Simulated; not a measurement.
# Cl8Pd2Ag4, PBE: a self-consistent calculation at fixed positions

Program: an electronic-structure code (development build), plane waves with its own PAW datasets. The cell is strained, with displaced atoms. It was generated, and needn't be a real material.

## Input

Lengths are in Å, energies in eV and positions fractional. Keys for the starting density, mixing and convergence are left out.

```yaml
crystal:
  lattice:
    - [5.157067, 4.035821, 0.035198]
    - [5.175179, -4.058516, -0.02938]
    - [-0.004658, -0.064794, -8.025871]
  atoms:
    - { symbol: Cl, position: [0.788802, 0.749941, 0.986052] }
    - { symbol: Cl, position: [0.717196, 0.722471, 0.498457] }
    - { symbol: Cl, position: [0.230586, 0.245401, 0.9789] }
    - { symbol: Cl, position: [0.286489, 0.248517, 0.497003] }
    - { symbol: Pd, position: [0.011968, 0.988383, 0.005192] }
    - { symbol: Pd, position: [0.488476, 0.507807, 0.530014] }
    - { symbol: Ag, position: [0.981432, 0.512312, 0.739715] }
    - { symbol: Ag, position: [0.512415, 0.969193, 0.280685] }
    - { symbol: Ag, position: [0.040779, 0.474338, 0.240399] }
    - { symbol: Ag, position: [0.479659, 0.023552, 0.748475] }
    - { symbol: Cl, position: [0.809606, 0.18074, 0.800643] }
    - { symbol: Cl, position: [0.678045, 0.317989, 0.291041] }
    - { symbol: Cl, position: [0.194661, 0.805008, 0.218483] }
    - { symbol: Cl, position: [0.313887, 0.669202, 0.711359] }
kpoints:
  mp_grid: { grid: [3, 3, 3], shift: [0.5, 0.5, 0.0] }
magnetization:
  spin_polarized: false
scf:
  occupations: { method: fermi_dirac }
  lower_state_search: "off"
hamiltonian:
  pseudopotentials: { kind: paw }
  xc: pbe
basis:
  ecutwfc: 420
```

## Result

- Free energy: -52949.0486 eV per cell, -3782.0749 eV per atom (its zero depends on the PAW datasets)
- Energy extrapolated to zero smearing: -52949.0443 eV per cell
- Valence electrons: 168
- k-points at the start of the run: 14
- Spin: not polarised

Electrons near each atom are the smooth valence density's integral over a sphere (radii in Å: Cl 1.28, Pd 1.40, Ag 1.40). The spheres may overlap, only waves up to 11 Å⁻¹ are summed, and the values aren't ionic charges.

| Atom | Electrons |
|---|---|
| Cl 1 | 6.18 |
| Cl 2 | 6.26 |
| Cl 3 | 6.18 |
| Cl 4 | 6.22 |
| Pd 5 | 17.34 |
| Pd 6 | 17.62 |
| Ag 7 | 17.88 |
| Ag 8 | 17.88 |
| Ag 9 | 17.83 |
| Ag 10 | 17.87 |
| Cl 11 | 6.25 |
| Cl 12 | 6.16 |
| Cl 13 | 6.29 |
| Cl 14 | 6.52 |

Long-wave Fourier components of the smooth valence density, as its integral over the cell times exp(-iG·r), in electrons:

| h k l | d, Å | Re | Im |
|---|---|---|---|
| 0 0 1 | 8.025 | -3.31 | 3.94 |
| 0 1 0 | 6.385 | -1.91 | 1.15 |
| 1 0 0 | 6.358 | -1.62 | -5.79 |
| 1 1 0 | 5.166 | -33.5 | 0.42 |
| 0 1 1 | 5.026 | 32.0 | -3.74 |
| 1 0 -1 | 5.016 | 41.9 | 2.30 |
| 0 1 -1 | 4.968 | 27.9 | 2.26 |
| 1 0 1 | 4.951 | 36.7 | -2.76 |
| 1 1 -1 | 4.346 | 3.98 | 0.67 |
| 1 1 1 | 4.341 | 2.50 | 1.88 |
| 1 -1 0 | 4.047 | -23.8 | 1.57 |
| 0 0 2 | 4.013 | -29.4 | -0.95 |
| 1 -1 -1 | 3.637 | -0.66 | -5.19 |
| 1 -1 1 | 3.590 | 6.24 | -0.84 |

This state isn't known to be the ground state.
